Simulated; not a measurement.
# Cu4Cl4O2, PBE: a self-consistent calculation at fixed positions

Program: an electronic-structure code (development build), plane waves with its own PAW datasets. The cell is a slab in vacuum. It was generated, and needn't be a real material.

## Input

Lengths are in Å, energies in eV and positions fractional. Keys for the starting density, mixing and convergence are left out.

```yaml
crystal:
  lattice:
    - [5.977413, 0.0, 0.0]
    - [1.479412, -5.744253, 0.0]
    - [0.0, 0.0, 13.207954]
  atoms:
    - { symbol: Cu, position: [0.15392, 0.847416, 0.25256] }
    - { symbol: Cu, position: [0.149641, 0.352722, 0.249425] }
    - { symbol: Cu, position: [0.898454, 0.601845, 0.069394] }
    - { symbol: Cu, position: [0.405499, 0.59924, 0.073163] }
    - { symbol: Cl, position: [0.150752, 0.097784, 0.126] }
    - { symbol: Cl, position: [0.651703, 0.602022, 0.201484] }
    - { symbol: Cl, position: [0.647774, 0.101862, 0.019025] }
    - { symbol: Cl, position: [0.651843, 0.094878, 0.304613] }
    - { symbol: O, position: [0.155946, 0.098915, 0.340847] }
    - { symbol: O, position: [0.15662, 0.594442, 0.161636] }
kpoints:
  mp_grid: { grid: [3, 3, 1], shift: [0.0, 0.0, 0.0] }
magnetization:
  spin_polarized: false
scf:
  occupations: { method: fermi_dirac }
  lower_state_search: "off"
hamiltonian:
  pseudopotentials: { kind: paw }
  xc: pbe
basis:
  ecutwfc: 420
```

## Result

- Free energy: -31947.7609 eV per cell, -3194.7761 eV per atom (its zero depends on the PAW datasets)
- Energy extrapolated to zero smearing: -31947.5648 eV per cell
- Valence electrons: 116
- k-points at the start of the run: 5
- Spin: not polarised

Electrons near each atom are the smooth valence density's integral over a sphere (radii in Å: Cu 1.40, Cl 1.28, O 0.95). The spheres may overlap, only waves up to 11 Å⁻¹ are summed, and the values aren't ionic charges.

| Atom | Electrons |
|---|---|
| Cu 1 | 18.73 |
| Cu 2 | 18.83 |
| Cu 3 | 18.27 |
| Cu 4 | 18.40 |
| Cl 5 | 6.23 |
| Cl 6 | 6.21 |
| Cl 7 | 6.06 |
| Cl 8 | 5.98 |
| O 9 | 5.42 |
| O 10 | 5.69 |

Long-wave Fourier components of the smooth valence density, as the integral over the cell of the density times exp(-iG·r), in electrons:

| h k l | d, Å | Re | Im |
|---|---|---|---|
| 0 0 1 | 13.208 | 44.4 | -81.8 |
| 0 0 2 | 6.604 | -21.9 | -34.3 |
| 1 0 0 | 5.788 | 18.7 | -27.2 |
| 0 1 0 | 5.744 | -18.5 | 13.7 |
| 1 0 1 | 5.302 | -30.8 | -18.0 |
| 1 0 -1 | 5.302 | 28.0 | 22.2 |
| 0 1 1 | 5.268 | -18.5 | 26.1 |
| 0 1 -1 | 5.268 | -31.4 | 9.05 |
| 1 1 0 | 4.706 | -0.33 | -0.20 |
| 1 1 1 | 4.433 | -3.48 | 3.53 |
| 1 1 -1 | 4.433 | 2.73 | 3.66 |
| 0 0 3 | 4.403 | 9.07 | -0.25 |
| 1 0 2 | 4.353 | -22.4 | 27.2 |
| 1 0 -2 | 4.353 | -16.7 | 30.0 |

This state isn't known to be the ground state.
